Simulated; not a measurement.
# CsErTe2, r2SCAN: a self-consistent calculation at fixed positions

Program: an electronic-structure code (development build), plane waves with its own PAW datasets. The cell is a known structure type with other elements put in, then strained and with its atoms displaced. It was generated, and needn't be a real material.

## Input

Lengths are in Å, energies in eV and positions fractional. Keys for the starting density, mixing and convergence are left out.

```yaml
crystal:
  lattice:
    - [2.246959, 3.909282, -0.027172]
    - [-2.243395, 3.907225, -0.011807]
    - [-2.274041, 1.258574, 8.790629]
  atoms:
    - { symbol: Cs, position: [0.500898, 0.995252, 0.503794] }
    - { symbol: Er, position: [0.995568, 0.013789, 0.00139] }
    - { symbol: Te, position: [0.272043, 0.467369, 0.803459] }
    - { symbol: Te, position: [0.736552, 0.526459, 0.196966] }
kpoints:
  mp_grid: { grid: [5, 5, 2], shift: [0.0, 0.0, 0.0] }
magnetization:
  spin_polarized: false
scf:
  occupations: { method: gaussian, width: 0.1952 }
  lower_state_search: standard
hamiltonian:
  pseudopotentials: { kind: paw }
  xc: r2scan
basis:
  ecutwfc: 500
```

## Result

- Free energy: -31778.2017 eV per cell, -7944.5504 eV per atom (its zero depends on the PAW datasets)
- Energy extrapolated to zero smearing: -31778.0589 eV per cell
- Valence electrons: 63
- k-points at the start of the run: 26
- Spin: not polarised

Electrons near each atom are the smooth valence density's integral over a sphere (radii in Å: Cs 1.40, Er 1.40, Te 1.40). The spheres may overlap, only waves up to 11 Å⁻¹ are summed, and the values aren't ionic charges.

| Atom | Electrons |
|---|---|
| Cs 1 | 6.70 |
| Er 2 | 19.83 |
| Te 3 | 14.21 |
| Te 4 | 14.21 |

Long-wave Fourier components of the smooth valence density, as its integral over the cell times exp(-iG·r), in electrons:

| h k l | d, Å | Re | Im |
|---|---|---|---|
| 0 0 1 | 8.789 | 22.8 | -0.01 |
| 0 0 2 | 4.394 | 3.24 | -0.50 |
| 1 1 0 | 3.871 | 10.4 | -1.07 |
| 0 1 1 | 3.851 | 8.60 | -1.67 |
| 1 0 0 | 3.847 | 9.51 | 0.56 |
| 1 0 -1 | 3.746 | -1.20 | 1.24 |
| 1 1 1 | 3.737 | -1.03 | -0.91 |
| 0 1 0 | 3.732 | -1.42 | -1.72 |
| 1 1 -1 | 3.376 | 38.3 | -0.72 |
| 0 1 2 | 3.353 | 37.4 | -1.36 |
| 1 0 1 | 3.338 | 37.6 | -0.34 |
| 1 0 -2 | 3.149 | 1.24 | 0.80 |
| 0 1 -1 | 3.130 | 1.88 | -1.54 |
| 1 1 2 | 3.125 | 0.64 | -0.95 |

This state isn't known to be the ground state.
